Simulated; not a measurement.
# PtTi, r2SCAN: a self-consistent calculation at fixed positions

Program: an electronic-structure code (development build), plane waves with its own PAW datasets. The cell is a known structure type with other elements put in, then strained and with its atoms displaced. It was generated, and needn't be a real material.

## Input

Lengths are in Å, energies in eV and positions fractional. Keys for the starting density, mixing and convergence are left out.

```yaml
crystal:
  lattice:
    - [3.235444, -0.084338, -0.005854]
    - [-0.084338, 3.201364, -0.019523]
    - [-0.005854, -0.019523, 3.294555]
  atoms:
    - { symbol: Pt, position: [0.00439, 0.999695, 0.003225] }
    - { symbol: Ti, position: [0.486652, 0.508855, 0.484358] }
kpoints:
  mp_grid: { grid: [6, 6, 6], shift: [0.0, 0.0, 0.5] }
magnetization:
  spin_polarized: false
scf:
  occupations: { method: fermi_dirac }
  lower_state_search: "off"
hamiltonian:
  pseudopotentials: { kind: paw }
  xc: r2scan
basis:
  ecutwfc: 500
```

## Result

- Free energy: -15042.7834 eV per cell, -7521.3917 eV per atom (its zero depends on the PAW datasets)
- Energy extrapolated to zero smearing: -15042.7363 eV per cell
- Valence electrons: 30
- k-points at the start of the run: 108
- Spin: not polarised

Electrons near each atom are the smooth valence density's integral over a sphere (radii in Å: Pt 1.40, Ti 1.40). The spheres may overlap, only waves up to 11 Å⁻¹ are summed, and the values aren't ionic charges.

| Atom | Electrons |
|---|---|
| Pt 1 | 17.05 |
| Ti 2 | 10.76 |

Long-wave Fourier components of the smooth valence density, as the integral over the cell of the density times exp(-iG·r), in electrons:

| h k l | d, Å | Re | Im |
|---|---|---|---|
| 0 0 1 | 3.294 | 4.09 | -1.02 |
| 1 0 0 | 3.232 | 4.02 | -0.98 |
| 0 1 0 | 3.198 | 3.97 | 0.45 |
| 1 -1 0 | 2.335 | 13.8 | 0.55 |
| 1 0 -1 | 2.312 | 13.6 | -0.14 |
| 0 1 -1 | 2.309 | 13.5 | -0.69 |
| 1 0 1 | 2.303 | 13.5 | 0.64 |
| 0 1 1 | 2.281 | 13.4 | 0.09 |
| 1 1 0 | 2.216 | 12.9 | -0.04 |
| 1 -1 1 | 1.911 | 1.39 | -1.35 |
| 1 -1 -1 | 1.900 | 1.25 | -0.23 |
| 1 1 -1 | 1.848 | 1.11 | 0.27 |
| 1 1 1 | 1.829 | 1.07 | -0.78 |
| 0 0 2 | 1.647 | 7.76 | 0.52 |

This state isn't known to be the ground state.
